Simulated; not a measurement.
# F6AsKCsCl3Au, a composed functional: a self-consistent calculation at fixed positions

Program: an electronic-structure code (development build), plane waves with its own PAW datasets. The cell is a stack of two films. It was generated, and needn't be a real material.

## Input

Lengths are in Å, energies in eV and positions fractional. Keys for the starting density, mixing and convergence are left out.

```yaml
crystal:
  lattice:
    - [4.816959, -0.000237, -7.0e-05]
    - [-0.326615, 4.794918, -0.000212]
    - [-0.000147, -0.00046, 10.199041]
  atoms:
    - { symbol: F, position: [0.783137, 0.468616, 0.206892] }
    - { symbol: F, position: [0.830677, 0.864603, 0.046883] }
    - { symbol: F, position: [0.438111, 0.78905, 0.210702] }
    - { symbol: F, position: [0.311229, 0.325317, 0.111236] }
    - { symbol: F, position: [0.161258, 0.545552, 0.425961] }
    - { symbol: F, position: [0.52625, 0.237019, 0.418097] }
    - { symbol: As, position: [0.548725, 0.599138, 0.077435] }
    - { symbol: K, position: [0.97205, 0.018964, 0.323632] }
    - { symbol: Cs, position: [0.528312, 0.642393, 0.648022] }
    - { symbol: Cl, position: [0.007732, 0.606754, 0.882278] }
    - { symbol: Cl, position: [0.01341, 0.119496, 0.653048] }
    - { symbol: Cl, position: [0.503199, 0.107221, 0.872954] }
    - { symbol: Au, position: [0.018951, 0.139933, 0.87184] }
kpoints:
  mp_grid: { grid: [4, 4, 2], shift: [0.5, 0.5, 0.5] }
magnetization:
  spin_polarized: false
scf:
  occupations: { method: fermi_dirac }
  lower_state_search: "off"
hamiltonian:
  pseudopotentials: { kind: paw }
  xc: { exchange: r2scan, correlation: pbe }
basis:
  ecutwfc: 500
```

## Result

- Free energy: -33363.9438 eV per cell, -2566.4572 eV per atom (its zero depends on the PAW datasets)
- Energy extrapolated to zero smearing: -33363.8225 eV per cell
- Valence electrons: 115
- k-points at the start of the run: 16
- Spin: not polarised

Electrons near each atom are the smooth valence density's integral over a sphere (radii in Å: F 0.96, As 1.40, K 1.40, Cs 1.40, Cl 1.28, Au 1.40). The spheres may overlap, only waves up to 11 Å⁻¹ are summed, and the values aren't ionic charges.

| Atom | Electrons |
|---|---|
| F 1 | 6.73 |
| F 2 | 6.81 |
| F 3 | 6.79 |
| F 4 | 6.81 |
| F 5 | 6.56 |
| F 6 | 6.55 |
| As 7 | 15.56 |
| K 8 | 7.82 |
| Cs 9 | 6.73 |
| Cl 10 | 6.40 |
| Cl 11 | 6.31 |
| Cl 12 | 6.35 |
| Au 13 | 18.00 |

Long-wave Fourier components of the smooth valence density, as its integral over the cell times exp(-iG·r), in electrons:

| h k l | d, Å | Re | Im |
|---|---|---|---|
| 0 0 1 | 10.199 | 25.3 | -6.50 |
| 0 0 2 | 5.099 | 1.27 | 5.67 |
| 1 0 0 | 4.806 | 3.11 | 2.48 |
| 0 1 0 | 4.795 | -2.25 | -5.35 |
| 1 0 -1 | 4.347 | -3.13 | -9.55 |
| 1 0 1 | 4.347 | 3.27 | 23.1 |
| 0 1 -1 | 4.339 | -10.3 | -9.92 |
| 0 1 1 | 4.339 | 10.8 | 17.2 |
| 1 -1 0 | 3.516 | 24.4 | 13.4 |
| 1 0 -2 | 3.498 | -11.6 | -26.5 |
| 1 0 2 | 3.497 | 1.35 | 24.5 |
| 0 1 -2 | 3.493 | -25.2 | -16.5 |
| 0 1 2 | 3.493 | 12.8 | 19.5 |
| 0 0 3 | 3.400 | -9.25 | -5.45 |

This state isn't known to be the ground state.
